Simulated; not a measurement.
# Gd2Ir4, PBE: a self-consistent calculation at fixed positions

Program: an electronic-structure code (development build), plane waves with its own PAW datasets. The cell matches entry 2310173 of the Crystallography Open Database, at 1.018 times its volume per atom.

## Input

Lengths are in Å, energies in eV and positions fractional. Keys for the starting density, mixing and convergence are left out.

```yaml
crystal:
  lattice:
    - [0.0, 3.797115, 3.797115]
    - [3.797115, 0.0, 3.797115]
    - [3.797115, 3.797115, 0.0]
  atoms:
    - { symbol: Gd, position: [0.0, 0.0, 0.0] }
    - { symbol: Gd, position: [0.25, 0.25, 0.25] }
    - { symbol: Ir, position: [0.625, 0.625, 0.625] }
    - { symbol: Ir, position: [0.125, 0.625, 0.625] }
    - { symbol: Ir, position: [0.625, 0.625, 0.125] }
    - { symbol: Ir, position: [0.625, 0.125, 0.625] }
kpoints:
  mp_grid: { grid: [4, 4, 4], shift: [0.0, 0.0, 0.0] }
magnetization:
  spin_polarized: false
scf:
  occupations: { method: cold, width: 0.0269 }
  lower_state_search: "off"
hamiltonian:
  pseudopotentials: { kind: paw }
  xc: pbe
basis:
  ecutwfc: 420
```

## Result

- Free energy: -66395.3018 eV per cell, -11065.8836 eV per atom (its zero depends on the PAW datasets)
- Energy extrapolated to zero smearing: -66395.3004 eV per cell
- Valence electrons: 104
- k-points at the start of the run: 8
- Spin: not polarised

Electrons near each atom are the smooth valence density's integral over a sphere (radii in Å: Gd 1.40, Ir 1.40). The spheres may overlap, only waves up to 11 Å⁻¹ are summed, and the values aren't ionic charges.

| Atom | Electrons |
|---|---|
| Gd 1 | 15.95 |
| Gd 2 | 15.95 |
| Ir 3 | 16.07 |
| Ir 4 | 16.07 |
| Ir 5 | 16.07 |
| Ir 6 | 16.07 |

Long-wave Fourier components of the smooth valence density, as its integral over the cell times exp(-iG·r), in electrons:

| h k l | d, Å | Re | Im |
|---|---|---|---|
| 0 0 1 | 4.385 | -4.91 | 4.91 |
| 0 1 0 | 4.385 | -4.91 | 4.91 |
| 1 0 0 | 4.385 | -4.91 | 4.91 |
| 1 1 1 | 4.385 | -4.91 | -4.91 |
| 1 2 1 | 2.685 | 18.8 | 0.00 |
| 2 1 1 | 2.685 | 18.8 | 0.00 |
| 0 1 -1 | 2.685 | 18.8 | 0.00 |
| 1 0 -1 | 2.685 | 18.8 | 0.00 |
| 1 1 2 | 2.685 | 18.8 | 0.00 |
| 1 -1 0 | 2.685 | 18.8 | 0.00 |
| 1 1 -1 | 2.290 | 18.0 | -18.0 |
| 1 2 0 | 2.290 | 18.0 | 18.0 |
| 1 2 2 | 2.290 | 18.0 | -18.0 |
| 2 1 0 | 2.290 | 18.0 | 18.0 |

A later search on this cell and these settings reached a state 7.4 meV per atom lower, so the state above isn't the ground state.
